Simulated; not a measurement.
# Ge2Ti2Y2, a composed functional: a self-consistent calculation at fixed positions

Program: an electronic-structure code (development build), plane waves with its own PAW datasets. The cell matches entry 1521602 of the Crystallography Open Database, at 1.042 times its volume per atom.

## Input

Lengths are in Å, energies in eV and positions fractional. Keys for the starting density, mixing and convergence are left out.

```yaml
crystal:
  lattice:
    - [0.0, 4.105349, 0.0]
    - [4.105349, 0.0, 0.0]
    - [2.052674, 2.052674, -7.735171]
  atoms:
    - { symbol: Ge, position: [0.136, 0.136, 0.728], spin: 0.0 }
    - { symbol: Ge, position: [0.864, 0.864, 0.272], spin: 0.0 }
    - { symbol: Ti, position: [0.5, 0.0, 0.0], spin: 1.0 }
    - { symbol: Ti, position: [0.0, 0.5, 0.0], spin: 1.0 }
    - { symbol: "Y", position: [0.333, 0.333, 0.334], spin: 0.0 }
    - { symbol: "Y", position: [0.667, 0.667, 0.666], spin: 0.0 }
kpoints:
  mp_grid: { grid: [5, 5, 3], shift: [0, 0, 0] }
magnetization:
  spin_polarized: true
scf:
  occupations: { method: fermi_dirac }
hamiltonian:
  pseudopotentials: { kind: paw }
  xc: { exchange: pbe, correlation: pbe, exx: { coeff: 0.22 } }
basis:
  ecutwfc: 420
```

## Result

- Free energy: -21295.6755 eV per cell, -3549.2793 eV per atom (its zero depends on the PAW datasets)
- Energy extrapolated to zero smearing: -21295.6671 eV per cell
- Valence electrons: 74
- k-points at the start of the run: 24
- Spin: collinear
- Total spin moment of the cell: about 4.0 μB

Electrons near each atom are the smooth valence density's integral over a sphere (radii in Å: Ge 1.40, Ti 1.40, Y 1.40). The spheres may overlap, only waves up to 11 Å⁻¹ are summed, and the values aren't ionic charges. The spin moments are the program's own, from other spheres that don't overlap.

| Atom | Electrons | Spin moment, μB |
|---|---|---|
| Ge 1 | 13.10 | -0.08 |
| Ge 2 | 13.10 | -0.08 |
| Ti 3 | 10.72 | 1.29 |
| Ti 4 | 10.72 | 1.29 |
| Y 5 | 8.86 | 0.17 |
| Y 6 | 8.86 | 0.17 |

Long-wave Fourier components of the smooth valence density, as its integral over the cell times exp(-iG·r), in electrons:

| h k l | d, Å | Re | Im |
|---|---|---|---|
| 0 0 1 | 7.735 | 8.67 | 0.00 |
| 0 1 1 | 3.968 | 7.75 | 0.00 |
| 1 0 0 | 3.968 | 7.74 | 0.00 |
| 1 0 1 | 3.968 | 7.75 | 0.00 |
| 0 1 0 | 3.968 | 7.74 | 0.00 |
| 0 0 2 | 3.868 | -10.7 | 0.00 |
| 0 1 2 | 3.212 | -5.79 | 0.00 |
| 0 1 -1 | 3.212 | -5.80 | 0.00 |
| 1 0 2 | 3.212 | -5.79 | 0.00 |
| 1 0 -1 | 3.212 | -5.80 | 0.00 |
| 1 1 1 | 2.903 | 15.1 | 0.00 |
| 1 -1 0 | 2.903 | 15.1 | 0.00 |
| 1 1 0 | 2.718 | -20.4 | 0.00 |
| 1 1 2 | 2.718 | -20.4 | 0.00 |

This state isn't known to be the ground state.
